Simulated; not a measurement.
# BaF3H, PBE: a self-consistent calculation at fixed positions

Program: an electronic-structure code (development build), plane waves with its own PAW datasets. The system is an isolated atom, molecule or cluster in a periodic box.

## Input

Lengths are in Å, energies in eV and positions fractional. Keys for the starting density, mixing and convergence are left out.

```yaml
crystal:
  lattice:
    - [13.966966, 0.0, 0.0]
    - [0.0, 13.15664, 0.0]
    - [0.0, 0.0, 15.162521]
  atoms:
    - { symbol: Ba, position: [0.510571565, 0.492998326, 0.498433322] }
    - { symbol: F, position: [0.409500553, 0.521516438, 0.65940533] }
    - { symbol: F, position: [0.369749157, 0.607477776, 0.405673371] }
    - { symbol: F, position: [0.61735194, 0.460192527, 0.34059467] }
    - { symbol: H, position: [0.630250843, 0.392522224, 0.580311275] }
kpoints:
  mp_grid: { grid: [1, 1, 1], shift: [0.0, 0.0, 0.0] }
magnetization:
  spin_polarized: true
scf:
  occupations: { method: fermi_dirac }
hamiltonian:
  pseudopotentials: { kind: paw }
  xc: pbe
total_charge: 1
basis:
  ecutwfc: 420
```

## Result

- Free energy: -8378.3898 eV per cell, -1675.6780 eV per atom (its zero depends on the PAW datasets)
- Energy extrapolated to zero smearing: -8378.2522 eV per cell
- Valence electrons: 31
- k-points at the start of the run: 1
- Spin: collinear
- Total spin moment of the cell: about 3.0 μB

Electrons near each atom are the smooth valence density's integral over a sphere (radii in Å: Ba 1.40, F 0.96, H 0.66). The spheres may overlap, only waves up to 11 Å⁻¹ are summed, and the values aren't ionic charges. The spin moments are the program's own, from other spheres that don't overlap.

| Atom | Electrons | Spin moment, μB |
|---|---|---|
| Ba 1 | 7.23 | 0.03 |
| F 2 | 6.39 | 0.65 |
| F 3 | 6.37 | 0.68 |
| F 4 | 6.38 | 0.65 |
| H 5 | 0.46 | 0.78 |

Long-wave Fourier components of the smooth valence density, as its integral over the cell times exp(-iG·r), in electrons:

| h k l | d, Å | Re | Im |
|---|---|---|---|
| 0 0 1 | 15.162 | -22.6 | -3.61 |
| 1 0 0 | 13.967 | -24.8 | -3.02 |
| 0 1 0 | 13.157 | -28.2 | 2.70 |
| 1 0 1 | 10.273 | 22.4 | 4.49 |
| 1 0 -1 | 10.273 | 14.3 | 0.80 |
| 0 1 1 | 9.937 | 20.8 | 0.29 |
| 0 1 -1 | 9.937 | 19.9 | -5.02 |
| 1 1 0 | 9.577 | 28.1 | 0.36 |
| 1 -1 0 | 9.577 | 17.5 | 3.90 |
| 1 1 1 | 8.097 | -25.2 | -3.68 |
| 1 1 -1 | 8.097 | -16.1 | 2.97 |
| 1 -1 1 | 8.097 | -17.3 | -2.50 |
| 1 -1 -1 | 8.097 | -8.50 | -4.32 |
| 0 0 2 | 7.581 | 4.68 | 5.78 |

This state isn't known to be the ground state.
